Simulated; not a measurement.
# Fe2O6La2, a composed functional: a self-consistent calculation at fixed positions

Program: an electronic-structure code (development build), plane waves with its own PAW datasets. The cell is a slab in vacuum. It was generated, and needn't be a real material.

## Input

Lengths are in Å, energies in eV and positions fractional. Keys for the starting density, mixing and convergence are left out.

```yaml
crystal:
  lattice:
    - [3.818481, 0.0, 0.0]
    - [-0.045211, -3.904824, 0.0]
    - [0.0, 0.0, 23.17690251]
  atoms:
    - { symbol: Fe, position: [0.484446, 0.493848, 0.36674444] }
    - { symbol: Fe, position: [0.424857, 0.389386, 0.53547577] }
    - { symbol: O, position: [0.444551, 0.448723, 0.4554225] }
    - { symbol: O, position: [0.322145, 0.316944, 0.63325557] }
    - { symbol: O, position: [0.453989, 0.969725, 0.37000066] }
    - { symbol: O, position: [0.439037, 0.871842, 0.5433467] }
    - { symbol: O, position: [0.987928, 0.500588, 0.37148069] }
    - { symbol: O, position: [0.914241, 0.377995, 0.54338671] }
    - { symbol: La, position: [0.008779, 0.92396, 0.45523096] }
    - { symbol: La, position: [0.937569, 0.827042, 0.62850162] }
kpoints:
  mp_grid: { grid: [5, 5, 1], shift: [0.0, 0.5, 0.0] }
magnetization:
  spin_polarized: false
scf:
  occupations: { method: fermi_dirac }
  lower_state_search: "off"
hamiltonian:
  pseudopotentials: { kind: paw }
  xc: { exchange: r2scan, correlation: pbesol }
efield:
  axis: 3
  dipole_correction: true
basis:
  ecutwfc: 500
```

## Result

- Free energy: -24953.9164 eV per cell, -2495.3916 eV per atom (its zero depends on the PAW datasets)
- Energy extrapolated to zero smearing: -24953.7665 eV per cell
- Valence electrons: 90
- k-points at the start of the run: 13
- Spin: not polarised

Electrons near each atom are the smooth valence density's integral over a sphere (radii in Å: Fe 1.40, O 0.95, La 1.40). The spheres may overlap, only waves up to 11 Å⁻¹ are summed, and the values aren't ionic charges.

| Atom | Electrons |
|---|---|
| Fe 1 | 16.10 |
| Fe 2 | 16.62 |
| O 3 | 5.75 |
| O 4 | 5.63 |
| O 5 | 5.66 |
| O 6 | 5.73 |
| O 7 | 5.68 |
| O 8 | 5.74 |
| La 9 | 8.09 |
| La 10 | 8.08 |

Long-wave Fourier components of the smooth valence density, as its integral over the cell times exp(-iG·r), in electrons:

| h k l | d, Å | Re | Im |
|---|---|---|---|
| 0 0 1 | 23.177 | -73.4 | -6.23 |
| 0 0 2 | 11.588 | 34.5 | 6.98 |
| 0 0 3 | 7.726 | 2.83 | -0.15 |
| 0 0 4 | 5.794 | -18.7 | -11.3 |
| 0 0 5 | 4.635 | 10.2 | 21.0 |
| 0 1 0 | 3.905 | -21.9 | -6.36 |
| 0 0 6 | 3.863 | 8.94 | -23.5 |
| 0 1 1 | 3.851 | 20.1 | 13.6 |
| 0 1 -1 | 3.851 | 15.2 | -1.01 |
| 1 0 0 | 3.818 | -20.2 | -12.0 |
| 1 0 1 | 3.767 | 17.6 | 18.3 |
| 1 0 -1 | 3.767 | 15.9 | 1.93 |
| 0 1 2 | 3.700 | -11.9 | -14.5 |
| 0 1 -2 | 3.700 | -3.23 | 2.53 |

This state isn't known to be the ground state.
